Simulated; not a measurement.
# SiAsGaH, a composed functional: a self-consistent calculation at fixed positions

Program: an electronic-structure code (development build), plane waves with its own PAW datasets. The cell is a known structure type with other elements put in, then strained and with its atoms displaced. It was generated, and needn't be a real material.

## Input

Lengths are in Å, energies in eV and positions fractional. Keys for the starting density, mixing and convergence are left out.

```yaml
crystal:
  lattice:
    - [2.032471, 3.338825, -0.074886]
    - [-1.947903, 3.29, -0.053072]
    - [-0.026118, -0.088451, 4.901841]
  atoms:
    - { symbol: Si, position: [0.335986, 0.314539, 0.420616] }
    - { symbol: As, position: [0.947578, 0.028879, 0.996426] }
    - { symbol: Ga, position: [0.646969, 0.663827, 0.536376] }
    - { symbol: H, position: [0.664894, 0.655465, 0.870491] }
kpoints:
  mp_grid: { grid: [5, 5, 4], shift: [0.0, 0.0, 0.5] }
magnetization:
  spin_polarized: false
scf:
  occupations: { method: fermi_dirac }
  lower_state_search: "off"
hamiltonian:
  pseudopotentials: { kind: paw }
  xc: { exchange: { slater: 0.11, pbe: 0.89 }, correlation: pbe }
basis:
  ecutwfc: 420
```

## Result

- Free energy: -9258.3651 eV per cell, -2314.5913 eV per atom (its zero depends on the PAW datasets)
- Energy extrapolated to zero smearing: -9258.3334 eV per cell
- Valence electrons: 33
- k-points at the start of the run: 50
- Spin: not polarised

Electrons near each atom are the smooth valence density's integral over a sphere (radii in Å: Si 1.40, As 1.40, Ga 1.40, H 0.66). The spheres may overlap, only waves up to 11 Å⁻¹ are summed, and the values aren't ionic charges.

| Atom | Electrons |
|---|---|
| Si 1 | 3.38 |
| As 2 | 13.60 |
| Ga 3 | 12.49 |
| H 4 | 0.62 |

Long-wave Fourier components of the smooth valence density, as its integral over the cell times exp(-iG·r), in electrons:

| h k l | d, Å | Re | Im |
|---|---|---|---|
| 0 0 1 | 4.899 | 0.18 | 2.22 |
| 1 0 0 | 3.449 | 3.21 | 10.6 |
| 0 1 0 | 3.374 | 4.63 | 5.60 |
| 1 1 0 | 3.312 | 5.84 | -6.83 |
| 1 0 -1 | 2.858 | 16.9 | -1.69 |
| 0 1 -1 | 2.792 | 16.1 | -7.06 |
| 1 1 -1 | 2.792 | 10.3 | 8.79 |
| 1 0 1 | 2.784 | 11.9 | -3.73 |
| 0 1 1 | 2.766 | 11.3 | -8.86 |
| 1 1 1 | 2.698 | 14.8 | 7.68 |
| 0 0 2 | 2.450 | 16.1 | -2.18 |
| 1 0 -2 | 2.024 | 0.91 | 5.25 |
| 1 1 -2 | 2.005 | 7.23 | -5.87 |
| 0 1 -2 | 1.992 | 1.42 | 2.31 |

This state isn't known to be the ground state.
